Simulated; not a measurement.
# S4Sr2Au3, PBE with spin-orbit coupling: a self-consistent calculation at fixed positions

Program: an electronic-structure code (development build), plane waves with its own PAW datasets. The cell is a known structure type with other elements put in, then strained and with its atoms displaced. It was generated, and needn't be a real material.

## Input

Lengths are in Å, energies in eV and positions fractional. Keys for the starting density, mixing and convergence are left out.

```yaml
crystal:
  lattice:
    - [3.009862, 0.005013, 5.074606]
    - [2.967197, -6.666618, 0.019299]
    - [3.008021, 0.032354, -5.072101]
  atoms:
    - { symbol: S, position: [0.541439, 0.196989, 0.217922] }
    - { symbol: S, position: [0.267418, 0.21768, 0.609373] }
    - { symbol: S, position: [0.452176, 0.808016, 0.790216] }
    - { symbol: S, position: [0.762442, 0.80327, 0.465226] }
    - { symbol: Sr, position: [0.172847, 0.65549, 0.157912] }
    - { symbol: Sr, position: [0.869674, 0.325356, 0.860633] }
    - { symbol: Au, position: [0.507332, 0.992996, 0.493854] }
    - { symbol: Au, position: [0.97033, 0.010731, 0.478546] }
    - { symbol: Au, position: [0.490646, 0.025406, 0.967347] }
kpoints:
  mp_grid: { grid: [4, 3, 4], shift: [0.0, 0.5, 0.5] }
magnetization:
  noncollinear: true
  spin_orbit: true
scf:
  occupations: { method: cold, width: 0.2326 }
hamiltonian:
  pseudopotentials: { kind: paw_fr }
  xc: pbe
basis:
  ecutwfc: 420
```

## Result

- Free energy: -50248.3616 eV per cell, -5583.1513 eV per atom (its zero depends on the PAW datasets)
- Energy extrapolated to zero smearing: -50248.3570 eV per cell
- Valence electrons: 101
- k-points at the start of the run: 24
- Spin: spinor wavefunctions, with every site's spin moment under 0.01 μB

Electrons near each atom are the smooth valence density's integral over a sphere (radii in Å: S 1.32, Sr 1.40, Au 1.40). The spheres may overlap, only waves up to 11 Å⁻¹ are summed, and the values aren't ionic charges.

| Atom | Electrons |
|---|---|
| S 1 | 6.48 |
| S 2 | 6.53 |
| S 3 | 6.12 |
| S 4 | 6.59 |
| Sr 5 | 7.98 |
| Sr 6 | 7.99 |
| Au 7 | 19.09 |
| Au 8 | 18.52 |
| Au 9 | 19.27 |

Long-wave Fourier components of the smooth valence density, as its integral over the cell times exp(-iG·r), in electrons:

| h k l | d, Å | Re | Im |
|---|---|---|---|
| 0 1 0 | 6.685 | 48.7 | -3.83 |
| 1 0 -1 | 5.073 | -9.63 | -1.64 |
| 0 0 1 | 4.848 | -13.2 | 1.80 |
| 1 0 0 | 4.841 | -16.1 | 1.43 |
| 1 1 0 | 4.815 | -18.8 | 4.33 |
| 0 1 1 | 4.804 | -15.8 | -1.79 |
| 1 1 -1 | 4.052 | -21.3 | 4.23 |
| 1 -1 -1 | 4.031 | -23.0 | -4.07 |
| 0 1 -1 | 3.400 | -21.4 | -3.85 |
| 1 -1 0 | 3.391 | -20.4 | 3.35 |
| 1 2 0 | 3.364 | -19.6 | 4.14 |
| 0 2 1 | 3.354 | -21.9 | -5.70 |
| 0 2 0 | 3.342 | 22.2 | -4.30 |
| 1 1 1 | 3.009 | 7.41 | -7.02 |

This state isn't known to be the ground state.
